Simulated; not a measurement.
# Ba3P3Na3, a composed functional: a self-consistent calculation at fixed positions

Program: an electronic-structure code (development build), plane waves with its own PAW datasets. The cell is strained, with displaced atoms. It was generated, and needn't be a real material.

## Input

Lengths are in Å, energies in eV and positions fractional. Keys for the starting density, mixing and convergence are left out.

```yaml
crystal:
  lattice:
    - [4.084612, 6.799156, 0.099317]
    - [-3.930013, 6.709898, -0.100055]
    - [0.117413, -0.000251, 4.688069]
  atoms:
    - { symbol: Ba, position: [0.495056, 0.425151, 0.540917] }
    - { symbol: Ba, position: [0.39327, 0.959089, 0.474715] }
    - { symbol: Ba, position: [0.933945, 0.640439, 0.471995] }
    - { symbol: P, position: [0.363966, 0.247743, 0.919967] }
    - { symbol: P, position: [0.703044, 0.682234, 0.048346] }
    - { symbol: Na, position: [0.249428, 0.774644, 0.067775] }
    - { symbol: Na, position: [0.779874, 0.945788, 0.033321] }
    - { symbol: Na, position: [0.015564, 0.245054, 0.929914] }
    - { symbol: P, position: [0.957433, 0.075063, 0.554024] }
kpoints:
  mp_grid: { grid: [3, 3, 4], shift: [0.0, 0.5, 0.0] }
magnetization:
  spin_polarized: false
scf:
  occupations: { method: fermi_dirac, width: 0.0123 }
  lower_state_search: "off"
hamiltonian:
  pseudopotentials: { kind: paw }
  xc: { exchange: r2scan, correlation: pbesol }
basis:
  ecutwfc: 500
```

## Result

- Free energy: -24685.1831 eV per cell, -2742.7981 eV per atom (its zero depends on the PAW datasets)
- Energy extrapolated to zero smearing: -24685.1831 eV per cell
- Valence electrons: 72
- k-points at the start of the run: 19
- Spin: not polarised

Electrons near each atom are the smooth valence density's integral over a sphere (radii in Å: Ba 1.40, P 1.39, Na 1.40). The spheres may overlap, only waves up to 11 Å⁻¹ are summed, and the values aren't ionic charges.

| Atom | Electrons |
|---|---|
| Ba 1 | 7.42 |
| Ba 2 | 7.46 |
| Ba 3 | 7.48 |
| P 4 | 4.50 |
| P 5 | 4.64 |
| Na 6 | 8.26 |
| Na 7 | 8.47 |
| Na 8 | 8.48 |
| P 9 | 4.38 |

Long-wave Fourier components of the smooth valence density, as the integral over the cell of the density times exp(-iG·r), in electrons:

| h k l | d, Å | Re | Im |
|---|---|---|---|
| 1 0 0 | 6.956 | 3.14 | -0.76 |
| 0 1 0 | 6.819 | 7.20 | 4.61 |
| 1 1 0 | 6.753 | -0.88 | -1.31 |
| 0 0 1 | 4.684 | 6.86 | -0.08 |
| 1 -1 0 | 4.003 | 3.79 | 2.74 |
| 1 0 1 | 3.965 | 7.36 | 2.76 |
| 2 1 0 | 3.963 | -10.6 | -12.3 |
| 0 1 -1 | 3.941 | -3.96 | 2.50 |
| 1 2 0 | 3.887 | -5.09 | -0.97 |
| 1 1 -1 | 3.850 | -0.61 | -0.65 |
| 1 1 1 | 3.847 | 3.15 | -0.78 |
| 1 0 -1 | 3.810 | 6.45 | -0.59 |
| 0 1 1 | 3.786 | 17.5 | -1.20 |
| 2 0 0 | 3.478 | 1.40 | 11.1 |

This state isn't known to be the ground state.
